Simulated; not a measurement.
# Hg2Cl4Cu2Se2, a composed functional: a self-consistent calculation at fixed positions

Program: an electronic-structure code (development build), plane waves with its own PAW datasets. The cell is a known structure type with other elements put in, then strained and with its atoms displaced. It was generated, and needn't be a real material.

## Input

Lengths are in Å, energies in eV and positions fractional. Keys for the starting density, mixing and convergence are left out.

```yaml
crystal:
  lattice:
    - [3.908126, 0.055118, 0.007873]
    - [1.865283, -6.122297, -0.034781]
    - [-0.017052, -0.052065, -8.53207]
  atoms:
    - { symbol: Hg, position: [0.276723, 0.374247, 0.737393] }
    - { symbol: Hg, position: [0.725553, 0.611491, 0.224723] }
    - { symbol: Cl, position: [0.379652, 0.270147, 0.441407] }
    - { symbol: Cl, position: [0.656829, 0.705538, 0.933141] }
    - { symbol: Cl, position: [0.643931, 0.70734, 0.565976] }
    - { symbol: Cl, position: [0.370848, 0.293718, 0.065164] }
    - { symbol: Cu, position: [0.993327, 0.979693, 0.475919] }
    - { symbol: Cu, position: [0.993426, 0.027855, 0.00454] }
    - { symbol: Se, position: [0.889961, 0.092583, 0.733665] }
    - { symbol: Se, position: [0.088632, 0.903588, 0.236245] }
kpoints:
  mp_grid: { grid: [3, 2, 1], shift: [0, 0, 0] }
magnetization:
  spin_polarized: false
scf:
  occupations: { method: methfessel_paxton, width: 0.1525 }
hamiltonian:
  pseudopotentials: { kind: paw }
  xc:
    exchange: pbe
    correlation: pbe
    exx: { coeff: 0.113, omega: 0.287 }
basis:
  ecutwfc: 420
```

## Result

The hybrid ran on the mesh above. Its free energy and density were then corrected to a 5×3×2 mesh, by adding the change that a PBE run showed between the two meshes.

- Free energy: -56138.2060 eV per cell, -5613.8206 eV per atom (its zero depends on the PAW datasets)
- Valence electrons: 138
- k-points at the start of the run: 4
- Spin: not polarised

Electrons near each atom are the smooth valence density's integral over a sphere (radii in Å: Hg 1.40, Cl 1.28, Cu 1.40, Se 1.40). The spheres may overlap, only waves up to 11 Å⁻¹ are summed, and the values aren't ionic charges.

| Atom | Electrons |
|---|---|
| Hg 1 | 18.49 |
| Hg 2 | 18.47 |
| Cl 3 | 6.19 |
| Cl 4 | 6.19 |
| Cl 5 | 6.15 |
| Cl 6 | 6.17 |
| Cu 7 | 18.65 |
| Cu 8 | 18.63 |
| Se 9 | 15.11 |
| Se 10 | 15.45 |

Long-wave Fourier components of the smooth valence density, as its integral over the cell times exp(-iG·r), in electrons:

| h k l | d, Å | Re | Im |
|---|---|---|---|
| 0 0 1 | 8.531 | 1.31 | -2.76 |
| 0 1 0 | 6.148 | 27.2 | -1.83 |
| 0 1 1 | 5.017 | 27.5 | -3.14 |
| 0 1 -1 | 4.959 | -31.3 | 1.55 |
| 0 0 2 | 4.266 | -9.66 | -8.41 |
| 1 0 0 | 3.755 | 35.0 | 3.63 |
| 1 1 0 | 3.693 | 29.0 | 2.33 |
| 0 1 2 | 3.525 | 27.7 | 5.08 |
| 0 1 -2 | 3.485 | 27.3 | -5.51 |
| 1 0 -1 | 3.446 | -8.03 | 5.65 |
| 1 0 1 | 3.427 | 8.84 | -1.68 |
| 1 1 1 | 3.389 | -17.9 | -11.1 |
| 1 1 -1 | 3.389 | 17.4 | -2.97 |
| 0 2 0 | 3.074 | 25.3 | -1.92 |

This state isn't known to be the ground state.
